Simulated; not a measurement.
# Tl4Pb2Hf2S8, a composed functional: a self-consistent calculation at fixed positions

Program: an electronic-structure code (development build), plane waves with its own PAW datasets. The cell matches entry 4337051 of the Crystallography Open Database, at 1.021 times its volume per atom.

## Input

Lengths are in Å, energies in eV and positions fractional. Keys for the starting density, mixing and convergence are left out.

```yaml
crystal:
  lattice:
    - [0.0, 8.282999, 0.0]
    - [7.788818, -4.141499, 0.0]
    - [2.229456, 0.0, -6.37882]
  atoms:
    - { symbol: Tl, position: [0.62371, 0.49846, 0.76947] }
    - { symbol: Tl, position: [0.12525, 0.50154, 0.73053] }
    - { symbol: Tl, position: [0.37629, 0.50154, 0.23053] }
    - { symbol: Tl, position: [0.87475, 0.49846, 0.26947] }
    - { symbol: Pb, position: [0.62321, 0.0, 0.75] }
    - { symbol: Pb, position: [0.37679, 0.0, 0.25] }
    - { symbol: Hf, position: [0.12089, 0.0, 0.75] }
    - { symbol: Hf, position: [0.87911, 0.0, 0.25] }
    - { symbol: S, position: [0.1977, 0.1916, 0.9972] }
    - { symbol: S, position: [0.0061, 0.8084, 0.5028] }
    - { symbol: S, position: [0.8023, 0.8084, 0.0028] }
    - { symbol: S, position: [0.9939, 0.1916, 0.4972] }
    - { symbol: S, position: [0.4434, 0.2138, 0.5362] }
    - { symbol: S, position: [0.2296, 0.7862, 0.9638] }
    - { symbol: S, position: [0.5566, 0.7862, 0.4638] }
    - { symbol: S, position: [0.7704, 0.2138, 0.0362] }
kpoints:
  mp_grid: { grid: [3, 3, 3], shift: [0.0, 0.0, 0.0] }
magnetization:
  spin_polarized: false
scf:
  occupations: { method: cold, width: 0.0652 }
  lower_state_search: "off"
hamiltonian:
  pseudopotentials: { kind: paw }
  xc: { exchange: { slater: 0.64, rpbe: 0.36 }, correlation: lyp }
basis:
  ecutwfc: 420
```

## Result

- Free energy: -106015.3068 eV per cell, -6625.9567 eV per atom (its zero depends on the PAW datasets)
- Energy extrapolated to zero smearing: -106015.3068 eV per cell
- Valence electrons: 180
- k-points at the start of the run: 10
- Spin: not polarised

Electrons near each atom are the smooth valence density's integral over a sphere (radii in Å: Tl 1.40, Pb 1.40, Hf 1.40, S 1.32). The spheres may overlap, only waves up to 11 Å⁻¹ are summed, and the values aren't ionic charges.

| Atom | Electrons |
|---|---|
| Tl 1 | 11.16 |
| Tl 2 | 11.16 |
| Tl 3 | 11.16 |
| Tl 4 | 11.16 |
| Pb 5 | 11.87 |
| Pb 6 | 11.87 |
| Hf 7 | 23.91 |
| Hf 8 | 23.91 |
| S 9 | 5.34 |
| S 10 | 5.34 |
| S 11 | 5.34 |
| S 12 | 5.34 |
| S 13 | 5.27 |
| S 14 | 5.27 |
| S 15 | 5.27 |
| S 16 | 5.27 |

Long-wave Fourier components of the smooth valence density, as its integral over the cell times exp(-iG·r), in electrons:

| h k l | d, Å | Re | Im |
|---|---|---|---|
| 0 1 0 | 7.353 | 38.9 | 0.00 |
| 1 0 0 | 7.217 | 22.3 | 0.00 |
| 1 -1 0 | 7.217 | 22.3 | 0.00 |
| 1 0 1 | 5.217 | 18.2 | 0.00 |
| 1 -1 -1 | 5.217 | -18.2 | 0.00 |
| 1 0 -1 | 4.436 | -17.9 | 0.00 |
| 1 -1 1 | 4.436 | 17.9 | 0.00 |
| 1 1 0 | 4.218 | 16.9 | 0.00 |
| 1 -2 0 | 4.218 | 16.9 | 0.00 |
| 2 -1 0 | 4.141 | -0.58 | 0.00 |
| 1 1 1 | 4.094 | 18.8 | 0.00 |
| 1 -2 -1 | 4.094 | -18.8 | 0.00 |
| 0 2 0 | 3.676 | 66.6 | 0.00 |
| 2 0 0 | 3.608 | 2.53 | 0.00 |

This state isn't known to be the ground state.
